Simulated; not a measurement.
# ThAg2, PBE: a self-consistent calculation at fixed positions

Program: an electronic-structure code (development build), plane waves with its own PAW datasets. The cell matches entry 1509724 of the Crystallography Open Database, at 1.026 times its volume per atom.

## Input

Lengths are in Å, energies in eV and positions fractional. Keys for the starting density, mixing and convergence are left out.

```yaml
crystal:
  lattice:
    - [2.439386, 4.225136, 0.0]
    - [-2.439386, 4.225136, 0.0]
    - [0.0, 0.0, 3.382965]
  atoms:
    - { symbol: Th, position: [0.0, 0.0, 0.0] }
    - { symbol: Ag, position: [0.3333, 0.3334, 0.5] }
    - { symbol: Ag, position: [0.6666, 0.6667, 0.5] }
kpoints:
  mp_grid: { grid: [4, 4, 5], shift: [0.0, 0.0, 0.0] }
magnetization:
  spin_polarized: false
scf:
  occupations: { method: fermi_dirac }
  lower_state_search: "off"
hamiltonian:
  pseudopotentials: { kind: paw }
  xc: pbe
basis:
  ecutwfc: 420
```

## Result

- Free energy: -28415.3158 eV per cell, -9471.7719 eV per atom (its zero depends on the PAW datasets)
- Energy extrapolated to zero smearing: -28415.2761 eV per cell
- Valence electrons: 50
- k-points at the start of the run: 21
- Spin: not polarised

Electrons near each atom are the smooth valence density's integral over a sphere (radii in Å: Th 1.40, Ag 1.40). The spheres may overlap, only waves up to 11 Å⁻¹ are summed, and the values aren't ionic charges.

| Atom | Electrons |
|---|---|
| Th 1 | 8.51 |
| Ag 2 | 18.14 |
| Ag 3 | 18.14 |

Long-wave Fourier components of the smooth valence density, as its integral over the cell times exp(-iG·r), in electrons:

| h k l | d, Å | Re | Im |
|---|---|---|---|
| 0 1 0 | 4.225 | -8.82 | 0.00 |
| 1 0 0 | 4.225 | -8.82 | 0.00 |
| 1 1 0 | 4.225 | -8.81 | 0.00 |
| 0 0 1 | 3.383 | -22.8 | 0.00 |
| 0 1 1 | 2.641 | 14.1 | 0.00 |
| 0 1 -1 | 2.641 | 14.1 | 0.00 |
| 1 0 1 | 2.641 | 14.1 | 0.00 |
| 1 0 -1 | 2.641 | 14.1 | 0.00 |
| 1 1 1 | 2.641 | 14.1 | 0.00 |
| 1 1 -1 | 2.641 | 14.1 | 0.00 |
| 1 -1 0 | 2.439 | 23.3 | 0.01 |
| 1 2 0 | 2.439 | 23.3 | -0.01 |
| 2 1 0 | 2.439 | 23.3 | 0.01 |
| 0 2 0 | 2.113 | -7.57 | 0.01 |

This state isn't known to be the ground state.
